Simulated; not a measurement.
# Ba3P3Na3, LDA with spin-orbit coupling: a self-consistent calculation at fixed positions

Program: an electronic-structure code (development build), plane waves with its own PAW datasets. The cell matches entry 8104015 of the Crystallography Open Database, at 0.984 times its volume per atom.

## Input

Lengths are in Å, energies in eV and positions fractional. Keys for the starting density, mixing and convergence are left out.

```yaml
crystal:
  lattice:
    - [3.949112, 6.840061, 0.0]
    - [-3.949112, 6.840061, 0.0]
    - [0.0, 0.0, 4.651397]
  atoms:
    - { symbol: Ba, position: [0.58525, 0.41475, 0.5] }
    - { symbol: Ba, position: [0.41475, 0.0, 0.5] }
    - { symbol: Ba, position: [0.0, 0.58525, 0.5] }
    - { symbol: P, position: [0.33333, 0.33334, 0.0] }
    - { symbol: P, position: [0.66667, 0.66666, 0.0] }
    - { symbol: Na, position: [0.238, 0.762, 0.0] }
    - { symbol: Na, position: [0.762, 0.0, 0.0] }
    - { symbol: Na, position: [0.0, 0.238, 0.0] }
    - { symbol: P, position: [0.0, 0.0, 0.5] }
kpoints:
  mp_grid: { grid: [3, 3, 4], shift: [0.0, 0.0, 0.5] }
magnetization:
  noncollinear: true
  spin_orbit: true
scf:
  occupations: { method: gaussian, width: 0.0873 }
hamiltonian:
  pseudopotentials: { kind: paw_fr }
  xc: lda
basis:
  ecutwfc: 420
```

## Result

- Free energy: -23937.8682 eV per cell, -2659.7631 eV per atom (its zero depends on the PAW datasets)
- Energy extrapolated to zero smearing: -23937.8682 eV per cell
- Valence electrons: 72
- k-points at the start of the run: 6
- Spin: spinor wavefunctions, with every site's spin moment under 0.01 μB

Electrons near each atom are the smooth valence density's integral over a sphere (radii in Å: Ba 1.40, P 1.39, Na 1.40). The spheres may overlap, only waves up to 11 Å⁻¹ are summed, and the values aren't ionic charges.

| Atom | Electrons |
|---|---|
| Ba 1 | 7.37 |
| Ba 2 | 7.37 |
| Ba 3 | 7.37 |
| P 4 | 4.33 |
| P 5 | 4.33 |
| Na 6 | 8.34 |
| Na 7 | 8.34 |
| Na 8 | 8.34 |
| P 9 | 4.31 |

Long-wave Fourier components of the smooth valence density, as its integral over the cell times exp(-iG·r), in electrons:

| h k l | d, Å | Re | Im |
|---|---|---|---|
| 0 1 0 | 6.840 | 3.86 | 0.00 |
| 1 0 0 | 6.840 | 3.86 | 0.00 |
| 1 1 0 | 6.840 | 3.86 | 0.00 |
| 0 0 1 | 4.651 | 8.43 | 0.00 |
| 1 2 0 | 3.949 | -3.49 | 3.76 |
| 1 -1 0 | 3.949 | -3.49 | 3.76 |
| 2 1 0 | 3.949 | -3.49 | -3.76 |
| 0 1 1 | 3.846 | 6.20 | 0.00 |
| 0 1 -1 | 3.846 | 6.20 | 0.00 |
| 1 0 1 | 3.846 | 6.20 | 0.00 |
| 1 0 -1 | 3.846 | 6.20 | 0.00 |
| 1 1 1 | 3.846 | 6.20 | 0.00 |
| 1 1 -1 | 3.846 | 6.20 | 0.00 |
| 0 2 0 | 3.420 | 1.51 | 0.00 |

This state isn't known to be the ground state.
